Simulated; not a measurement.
# SrIn2Ag2, PBE: a self-consistent calculation at fixed positions

Program: an electronic-structure code (development build), plane waves with its own PAW datasets. The cell is a known structure type with other elements put in, then strained and with its atoms displaced. It was generated, and needn't be a real material.

## Input

Lengths are in Å, energies in eV and positions fractional. Keys for the starting density, mixing and convergence are left out.

```yaml
crystal:
  lattice:
    - [-0.221685, 4.483756, 0.030045]
    - [4.442035, -0.221685, 0.021612]
    - [2.083033, 2.093302, -5.939646]
  atoms:
    - { symbol: Sr, position: [0.01963, 0.001058, 0.017647] }
    - { symbol: In, position: [0.403659, 0.370421, 0.244354] }
    - { symbol: In, position: [0.639007, 0.621707, 0.768448] }
    - { symbol: Ag, position: [0.774425, 0.247642, 0.495446] }
    - { symbol: Ag, position: [0.252626, 0.747991, 0.497909] }
kpoints:
  mp_grid: { grid: [4, 4, 3], shift: [0.5, 0.5, 0.0] }
magnetization:
  spin_polarized: false
scf:
  occupations: { method: fermi_dirac }
  lower_state_search: "off"
hamiltonian:
  pseudopotentials: { kind: paw }
  xc: pbe
basis:
  ecutwfc: 420
```

## Result

- Free energy: -29921.8680 eV per cell, -5984.3736 eV per atom (its zero depends on the PAW datasets)
- Energy extrapolated to zero smearing: -29921.8234 eV per cell
- Valence electrons: 74
- k-points at the start of the run: 24
- Spin: not polarised

Electrons near each atom are the smooth valence density's integral over a sphere (radii in Å: Sr 1.40, In 1.40, Ag 1.40). The spheres may overlap, only waves up to 11 Å⁻¹ are summed, and the values aren't ionic charges.

| Atom | Electrons |
|---|---|
| Sr 1 | 8.04 |
| In 2 | 11.67 |
| In 3 | 11.60 |
| Ag 4 | 18.16 |
| Ag 5 | 18.16 |

Long-wave Fourier components of the smooth valence density, as its integral over the cell times exp(-iG·r), in electrons:

| h k l | d, Å | Re | Im |
|---|---|---|---|
| 0 0 1 | 5.965 | -24.5 | -1.65 |
| 1 0 0 | 4.202 | -5.66 | 0.93 |
| 1 0 1 | 4.164 | -9.39 | 1.06 |
| 0 1 0 | 4.163 | -7.10 | -0.38 |
| 0 1 1 | 4.135 | -8.52 | -0.53 |
| 1 -1 0 | 3.312 | -5.52 | -0.54 |
| 1 1 1 | 2.999 | -5.83 | -2.07 |
| 1 0 -1 | 2.991 | 11.9 | -0.72 |
| 0 0 2 | 2.982 | 14.7 | 1.24 |
| 0 1 -1 | 2.973 | 14.4 | 1.10 |
| 1 0 2 | 2.950 | 14.6 | -3.56 |
| 0 1 2 | 2.943 | 13.4 | -1.48 |
| 1 -1 -1 | 2.899 | 30.6 | -3.16 |
| 1 -1 1 | 2.893 | 29.1 | -2.96 |

This state isn't known to be the ground state.
